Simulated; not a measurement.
# Lu2Ir3Rh, a composed functional: a self-consistent calculation at fixed positions

Program: an electronic-structure code (development build), plane waves with its own PAW datasets. The cell is a crystal's, with a point defect. It was generated, and needn't be a real material.

## Input

Lengths are in Å, energies in eV and positions fractional. Keys for the starting density, mixing and convergence are left out.

```yaml
crystal:
  lattice:
    - [0.173626, 3.778986, 3.753289]
    - [3.926115, 0.031474, 3.895441]
    - [3.781376, 3.776399, 0.176213]
  atoms:
    - { symbol: Lu, position: [0.979818, 0.023274, 0.030813] }
    - { symbol: Lu, position: [0.250212, 0.220932, 0.26953] }
    - { symbol: Ir, position: [0.608288, 0.611732, 0.632195] }
    - { symbol: Ir, position: [0.139897, 0.64587, 0.602651] }
    - { symbol: Ir, position: [0.611223, 0.614021, 0.136012] }
    - { symbol: Rh, position: [0.658827, 0.122921, 0.600529] }
kpoints:
  mp_grid: { grid: [3, 2, 3], shift: [0, 0, 0] }
magnetization:
  spin_polarized: false
scf:
  occupations: { method: fermi_dirac }
hamiltonian:
  pseudopotentials: { kind: paw }
  xc: { preset: r2scan0, exx: 0.383 }
basis:
  ecutwfc: 500
```

## Result

The hybrid ran on the mesh above. Its free energy and density were then corrected to a 4×4×4 mesh, by adding the change that an r2SCAN run showed between the two meshes.

- Free energy: -71718.8030 eV per cell, -11953.1338 eV per atom (its zero depends on the PAW datasets)
- Valence electrons: 118
- k-points at the start of the run: 10
- Spin: not polarised

Electrons near each atom are the smooth valence density's integral over a sphere (radii in Å: Lu 1.40, Ir 1.40, Rh 1.40). The spheres may overlap, only waves up to 11 Å⁻¹ are summed, and the values aren't ionic charges.

| Atom | Electrons |
|---|---|
| Lu 1 | 22.88 |
| Lu 2 | 22.87 |
| Ir 3 | 16.19 |
| Ir 4 | 16.34 |
| Ir 5 | 16.31 |
| Rh 6 | 16.62 |

Long-wave Fourier components of the smooth valence density, as its integral over the cell times exp(-iG·r), in electrons:

| h k l | d, Å | Re | Im |
|---|---|---|---|
| 1 1 1 | 4.481 | -1.96 | -1.17 |
| 0 1 0 | 4.431 | 5.68 | -4.97 |
| 1 0 0 | 4.212 | 1.08 | 0.16 |
| 0 0 1 | 4.208 | -4.01 | -8.46 |
| 1 0 1 | 3.762 | -0.69 | 0.48 |
| 0 1 1 | 3.757 | -2.61 | -7.14 |
| 1 1 0 | 3.726 | 9.55 | -3.44 |
| 1 2 1 | 2.765 | 30.0 | -4.15 |
| 1 1 2 | 2.668 | 31.2 | -6.81 |
| 2 1 1 | 2.659 | 32.4 | -2.00 |
| 1 -1 0 | 2.649 | 30.0 | 3.56 |
| 0 1 -1 | 2.636 | 29.6 | 4.43 |
| 1 0 -1 | 2.540 | 30.3 | 5.34 |
| 1 2 2 | 2.325 | 27.3 | -30.3 |

This state isn't known to be the ground state.
